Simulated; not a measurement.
# In4Pr2Pd2, PBE: a self-consistent calculation at fixed positions

Program: an electronic-structure code (development build), plane waves with its own PAW datasets. The cell is a known structure type with other elements put in, then strained and with its atoms displaced. It was generated, and needn't be a real material.

## Input

Lengths are in Å, energies in eV and positions fractional. Keys for the starting density, mixing and convergence are left out.

```yaml
crystal:
  lattice:
    - [4.338954, 0.011169, -0.018969]
    - [0.011169, 4.348153, 0.01384]
    - [-0.04161, 0.03036, 9.47362]
  atoms:
    - { symbol: In, position: [0.746386, 0.26797, 0.493125] }
    - { symbol: In, position: [0.227539, 0.749971, 0.50429] }
    - { symbol: In, position: [0.246491, 0.256918, 0.658444] }
    - { symbol: In, position: [0.746823, 0.759549, 0.348365] }
    - { symbol: Pr, position: [0.250686, 0.249272, 0.26545] }
    - { symbol: Pr, position: [0.759608, 0.74706, 0.733809] }
    - { symbol: Pd, position: [0.744841, 0.245302, 0.002793] }
    - { symbol: Pd, position: [0.257204, 0.752027, 0.002045] }
kpoints:
  mp_grid: { grid: [4, 4, 2], shift: [0.0, 0.0, 0.5] }
magnetization:
  spin_polarized: false
scf:
  occupations: { method: fermi_dirac }
  lower_state_search: "off"
hamiltonian:
  pseudopotentials: { kind: paw }
  xc: pbe
basis:
  ecutwfc: 420
```

## Result

- Free energy: -50202.6792 eV per cell, -6275.3349 eV per atom (its zero depends on the PAW datasets)
- Energy extrapolated to zero smearing: -50202.2282 eV per cell
- Valence electrons: 114
- k-points at the start of the run: 16
- Spin: not polarised

Electrons near each atom are the smooth valence density's integral over a sphere (radii in Å: In 1.40, Pr 1.40, Pd 1.40). The spheres may overlap, only waves up to 11 Å⁻¹ are summed, and the values aren't ionic charges.

| Atom | Electrons |
|---|---|
| In 1 | 12.05 |
| In 2 | 12.05 |
| In 3 | 11.90 |
| In 4 | 11.97 |
| Pr 5 | 10.52 |
| Pr 6 | 10.52 |
| Pd 7 | 16.99 |
| Pd 8 | 16.99 |

Long-wave Fourier components of the smooth valence density, as the integral over the cell of the density times exp(-iG·r), in electrons:

| h k l | d, Å | Re | Im |
|---|---|---|---|
| 0 0 1 | 9.473 | -5.91 | -0.43 |
| 0 0 2 | 4.737 | 25.3 | -0.35 |
| 0 1 0 | 4.348 | -0.44 | 0.06 |
| 1 0 0 | 4.339 | 0.52 | 0.09 |
| 0 1 1 | 3.961 | 0.87 | -1.37 |
| 1 0 -1 | 3.958 | -3.02 | -1.34 |
| 0 1 -1 | 3.942 | 2.18 | 0.53 |
| 1 0 1 | 3.932 | -1.39 | 0.45 |
| 1 0 -2 | 3.213 | 12.9 | 1.19 |
| 0 1 2 | 3.213 | -11.6 | 1.45 |
| 0 1 -2 | 3.193 | 10.9 | 0.01 |
| 1 0 2 | 3.186 | -13.6 | 0.26 |
| 0 0 3 | 3.158 | 27.8 | -2.46 |
| 1 1 0 | 3.079 | 12.1 | 1.17 |

This state isn't known to be the ground state. Spin polarisation was switched off, and a magnetic state may lie much lower.
